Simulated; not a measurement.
# Te4Sb2Ag2, LDA: a self-consistent calculation at fixed positions

Program: an electronic-structure code (development build), plane waves with its own PAW datasets. The cell is a known structure type with other elements put in, at an estimated volume, with no exact symmetry. It was generated, and needn't be a real material.

## Input

Lengths are in Å, energies in eV and positions fractional. Keys for the starting density, mixing and convergence are left out.

```yaml
crystal:
  lattice:
    - [4.39448223, -0.04433684, -6.11077421]
    - [0.00101873, 4.38606262, 0.03207083]
    - [4.42714395, 0.0463743, 6.13386975]
  atoms:
    - { symbol: Te, position: [0.001412, 0.996377, 0.007396] }
    - { symbol: Te, position: [0.503202, 0.996588, 0.498767] }
    - { symbol: Te, position: [0.998262, 0.504144, 0.496102] }
    - { symbol: Te, position: [0.49845, 0.502308, 0.002717] }
    - { symbol: Sb, position: [0.245756, 0.008641, 0.751024] }
    - { symbol: Sb, position: [0.754881, 0.991109, 0.255856] }
    - { symbol: Ag, position: [0.247023, 0.500065, 0.251027] }
    - { symbol: Ag, position: [0.753657, 0.490453, 0.754478] }
kpoints:
  mp_grid: { grid: [3, 4, 3], shift: [0.5, 0.5, 0.5] }
magnetization:
  spin_polarized: false
scf:
  occupations: { method: fermi_dirac }
  lower_state_search: "off"
hamiltonian:
  pseudopotentials: { kind: paw }
  xc: lda
basis:
  ecutwfc: 420
```

## Result

- Free energy: -54896.2264 eV per cell, -6862.0283 eV per atom (its zero depends on the PAW datasets)
- Energy extrapolated to zero smearing: -54896.1382 eV per cell
- Valence electrons: 132
- k-points at the start of the run: 18
- Spin: not polarised

Electrons near each atom are the smooth valence density's integral over a sphere (radii in Å: Te 1.40, Sb 1.40, Ag 1.40). The spheres may overlap, only waves up to 11 Å⁻¹ are summed, and the values aren't ionic charges.

| Atom | Electrons |
|---|---|
| Te 1 | 14.02 |
| Te 2 | 14.01 |
| Te 3 | 14.04 |
| Te 4 | 14.02 |
| Sb 5 | 12.93 |
| Sb 6 | 12.96 |
| Ag 7 | 17.89 |
| Ag 8 | 17.87 |

Long-wave Fourier components of the smooth valence density, as the integral over the cell of the density times exp(-iG·r), in electrons:

| h k l | d, Å | Re | Im |
|---|---|---|---|
| 0 0 1 | 7.175 | -0.03 | -1.36 |
| 1 0 0 | 7.139 | 1.48 | 0.17 |
| 1 0 -1 | 6.122 | 8.60 | -0.03 |
| 1 0 1 | 4.411 | -8.38 | -1.09 |
| 0 1 0 | 4.386 | -8.36 | 0.12 |
| 0 1 1 | 3.757 | 1.39 | -0.27 |
| 1 -1 0 | 3.751 | 0.26 | 0.02 |
| 0 1 -1 | 3.727 | -2.66 | -0.06 |
| 1 1 0 | 3.723 | -0.27 | 0.26 |
| 1 0 -2 | 3.712 | 0.03 | 0.42 |
| 2 0 -1 | 3.697 | 0.03 | 1.26 |
| 1 -1 -1 | 3.590 | -5.24 | 0.24 |
| 0 0 2 | 3.588 | -5.30 | 1.17 |
| 2 0 0 | 3.570 | -5.25 | 0.02 |

This state isn't known to be the ground state.
